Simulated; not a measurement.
# Rb2InHo, PBE: a self-consistent calculation at fixed positions

Program: an electronic-structure code (development build), plane waves with its own PAW datasets. The cell is a known structure type with other elements put in, then strained and with its atoms displaced. It was generated, and needn't be a real material.

## Input

Lengths are in Å, energies in eV and positions fractional. Keys for the starting density, mixing and convergence are left out.

```yaml
crystal:
  lattice:
    - [-0.134351, 3.966457, 3.972163]
    - [4.053618, -0.236757, 4.074568]
    - [3.902855, 3.9181, -0.085994]
  atoms:
    - { symbol: Rb, position: [0.241535, 0.267197, 0.239662] }
    - { symbol: Rb, position: [0.761084, 0.734147, 0.762028] }
    - { symbol: In, position: [0.004022, 0.012885, 0.001272] }
    - { symbol: Ho, position: [0.50705, 0.481579, 0.497104] }
kpoints:
  mp_grid: { grid: [4, 4, 4], shift: [0.0, 0.5, 0.0] }
magnetization:
  spin_polarized: false
scf:
  occupations: { method: fermi_dirac }
  lower_state_search: "off"
hamiltonian:
  pseudopotentials: { kind: paw }
  xc: pbe
basis:
  ecutwfc: 420
```

## Result

- Free energy: -23447.2911 eV per cell, -5861.8228 eV per atom (its zero depends on the PAW datasets)
- Energy extrapolated to zero smearing: -23446.8840 eV per cell
- Valence electrons: 52
- k-points at the start of the run: 32
- Spin: not polarised

Electrons near each atom are the smooth valence density's integral over a sphere (radii in Å: Rb 1.40, In 1.40, Ho 1.40). The spheres may overlap, only waves up to 11 Å⁻¹ are summed, and the values aren't ionic charges.

| Atom | Electrons |
|---|---|
| Rb 1 | 7.55 |
| Rb 2 | 7.55 |
| In 3 | 11.44 |
| Ho 4 | 18.95 |

Long-wave Fourier components of the smooth valence density, as its integral over the cell times exp(-iG·r), in electrons:

| h k l | d, Å | Re | Im |
|---|---|---|---|
| 0 1 0 | 4.872 | -8.03 | -2.84 |
| 1 0 0 | 4.713 | -5.98 | 0.49 |
| 0 0 1 | 4.637 | -5.87 | -0.39 |
| 1 1 1 | 4.508 | -7.00 | -2.66 |
| 1 1 0 | 4.063 | 14.2 | 0.29 |
| 1 0 1 | 4.050 | 14.3 | -0.58 |
| 0 1 1 | 4.038 | 14.1 | 1.41 |
| 1 -1 0 | 2.965 | 28.8 | -1.78 |
| 0 1 -1 | 2.937 | 28.6 | 0.78 |
| 1 2 1 | 2.866 | 27.7 | 1.13 |
| 1 0 -1 | 2.862 | 28.1 | -0.97 |
| 2 1 1 | 2.804 | 27.5 | -0.59 |
| 1 1 2 | 2.764 | 27.1 | 0.37 |
| 1 -1 1 | 2.524 | -4.18 | 2.00 |

This state isn't known to be the ground state.
